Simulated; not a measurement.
# Na2Be2Hg, r2SCAN: a self-consistent calculation at fixed positions

Program: an electronic-structure code (development build), plane waves with its own PAW datasets. The cell is a known structure type with other elements put in, then strained and with its atoms displaced. It was generated, and needn't be a real material.

## Input

Lengths are in Å, energies in eV and positions fractional. Keys for the starting density, mixing and convergence are left out.

```yaml
crystal:
  lattice:
    - [0.007865, 3.440169, -0.022515]
    - [3.240115, 0.007865, -0.087469]
    - [1.794418, 1.767886, -6.483466]
  atoms:
    - { symbol: Na, position: [0.320941, 0.349013, 0.354278] }
    - { symbol: Na, position: [0.662047, 0.680894, 0.637349] }
    - { symbol: Be, position: [0.146584, 0.123094, 0.713325] }
    - { symbol: Be, position: [0.848053, 0.860927, 0.299188] }
    - { symbol: Hg, position: [0.017626, 0.989534, 0.005322] }
kpoints:
  mp_grid: { grid: [5, 6, 3], shift: [0.0, 0.0, 0.0] }
magnetization:
  spin_polarized: false
scf:
  occupations: { method: tetrahedron }
  lower_state_search: "off"
hamiltonian:
  pseudopotentials: { kind: paw }
  xc: r2scan
basis:
  ecutwfc: 500
```

## Result

- Free energy: -16983.0013 eV per cell, -3396.6003 eV per atom (its zero depends on the PAW datasets)
- Valence electrons: 42
- k-points at the start of the run: 46
- Spin: not polarised

Electrons near each atom are the smooth valence density's integral over a sphere (radii in Å: Na 1.40, Be 1.31, Hg 1.40). The spheres may overlap, only waves up to 11 Å⁻¹ are summed, and the values aren't ionic charges.

| Atom | Electrons |
|---|---|
| Na 1 | 8.80 |
| Na 2 | 8.80 |
| Be 3 | 2.68 |
| Be 4 | 2.66 |
| Hg 5 | 19.09 |

Long-wave Fourier components of the smooth valence density, as its integral over the cell times exp(-iG·r), in electrons:

| h k l | d, Å | Re | Im |
|---|---|---|---|
| 0 0 1 | 6.421 | 6.66 | -0.84 |
| 1 0 1 | 3.334 | 9.07 | -2.39 |
| 1 0 0 | 3.312 | 7.65 | -1.84 |
| 0 0 2 | 3.211 | 9.16 | -0.92 |
| 0 1 1 | 3.179 | 9.00 | 0.76 |
| 0 1 0 | 3.099 | 6.90 | 1.52 |
| 1 0 2 | 2.699 | 22.5 | -0.67 |
| 1 0 -1 | 2.664 | 22.8 | -0.54 |
| 0 1 2 | 2.651 | 22.4 | -0.49 |
| 0 1 -1 | 2.518 | 22.0 | -0.44 |
| 1 1 1 | 2.362 | 21.8 | -0.92 |
| 1 -1 0 | 2.352 | 21.6 | 0.00 |
| 1 1 2 | 2.252 | 0.69 | -1.12 |
| 1 -1 -1 | 2.230 | 1.53 | -2.18 |

This state isn't known to be the ground state.
